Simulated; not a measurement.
# O6Ba2MoMn, r2SCAN +U: a self-consistent calculation at fixed positions

Program: an electronic-structure code (development build), plane waves with its own PAW datasets. The cell is strained, with displaced atoms. It was generated, and needn't be a real material.

## Input

Lengths are in Å, energies in eV and positions fractional. Keys for the starting density, mixing and convergence are left out.

```yaml
crystal:
  lattice:
    - [-0.01932, 4.06964, 3.956894]
    - [4.070451, -0.053197, 3.990771]
    - [4.018223, 4.051289, -0.000968]
  atoms:
    - { symbol: O, position: [0.737425, 0.249914, 0.261103] }
    - { symbol: O, position: [0.230523, 0.726044, 0.332652] }
    - { symbol: O, position: [0.263267, 0.761993, 0.676243] }
    - { symbol: O, position: [0.749928, 0.246941, 0.727785] }
    - { symbol: O, position: [0.237462, 0.212779, 0.795542] }
    - { symbol: O, position: [0.771344, 0.749466, 0.2285] }
    - { symbol: Ba, position: [0.236573, 0.243315, 0.236555] }
    - { symbol: Ba, position: [0.726523, 0.78846, 0.758658] }
    - { symbol: Mo, position: [0.498871, 0.488129, 0.494573] }
    - { symbol: Mn, position: [0.985267, 0.044253, 0.017189] }
kpoints:
  mp_grid: { grid: [4, 4, 4], shift: [0.5, 0.5, 0.5] }
magnetization:
  spin_polarized: true
scf:
  occupations: { method: fermi_dirac, width: 0.1393 }
hamiltonian:
  pseudopotentials: { kind: paw }
  xc: r2scan
  hubbard:
    projectors: all-electron-ortho-atomic
    sites:
      - { species: Mn, l: d, u: 3.0, j: 0.6 }
      - { species: Mo, l: d, u: 3.97, j: 0.96 }
    double_counting: amf
basis:
  ecutwfc: 500
```

## Result

- Free energy: -24221.7770 eV per cell, -2422.1777 eV per atom (its zero depends on the PAW datasets)
- Energy extrapolated to zero smearing: -24221.7719 eV per cell
- Valence electrons: 85
- k-points at the start of the run: 32
- Spin: collinear
- Total spin moment of the cell: about -1.0 μB

Electrons near each atom are the smooth valence density's integral over a sphere (radii in Å: O 0.95, Ba 1.40, Mo 1.40, Mn 1.40). The spheres may overlap, only waves up to 11 Å⁻¹ are summed, and the values aren't ionic charges. The spin moments are the program's own, from other spheres that don't overlap.

| Atom | Electrons | Spin moment, μB |
|---|---|---|
| O 1 | 5.86 | 0.00 |
| O 2 | 5.83 | 0.03 |
| O 3 | 5.76 | 0.05 |
| O 4 | 5.74 | 0.01 |
| O 5 | 5.86 | -0.14 |
| O 6 | 5.69 | -0.03 |
| Ba 7 | 7.44 | 0.00 |
| Ba 8 | 7.44 | 0.00 |
| Mo 9 | 13.65 | 0.34 |
| Mn 10 | 15.35 | -1.28 |

Long-wave Fourier components of the smooth valence density, as its integral over the cell times exp(-iG·r), in electrons:

| h k l | d, Å | Re | Im |
|---|---|---|---|
| 0 1 0 | 4.715 | 4.24 | -4.20 |
| 1 0 0 | 4.662 | 2.54 | 1.09 |
| 0 0 1 | 4.636 | -1.16 | -1.71 |
| 1 1 1 | 4.635 | -4.23 | -4.83 |
| 1 0 1 | 4.087 | 21.3 | 1.01 |
| 0 1 1 | 4.053 | 20.4 | -4.76 |
| 1 1 0 | 3.974 | 20.9 | -1.40 |
| 1 -1 0 | 2.903 | 13.8 | 3.15 |
| 0 1 -1 | 2.861 | 15.3 | -7.91 |
| 1 1 2 | 2.853 | 15.8 | -4.13 |
| 1 2 1 | 2.849 | 12.6 | -6.29 |
| 2 1 1 | 2.837 | 14.0 | 1.07 |
| 1 0 -1 | 2.826 | 14.2 | 5.62 |
| 1 -1 1 | 2.476 | 8.07 | 1.93 |

This state isn't known to be the ground state.
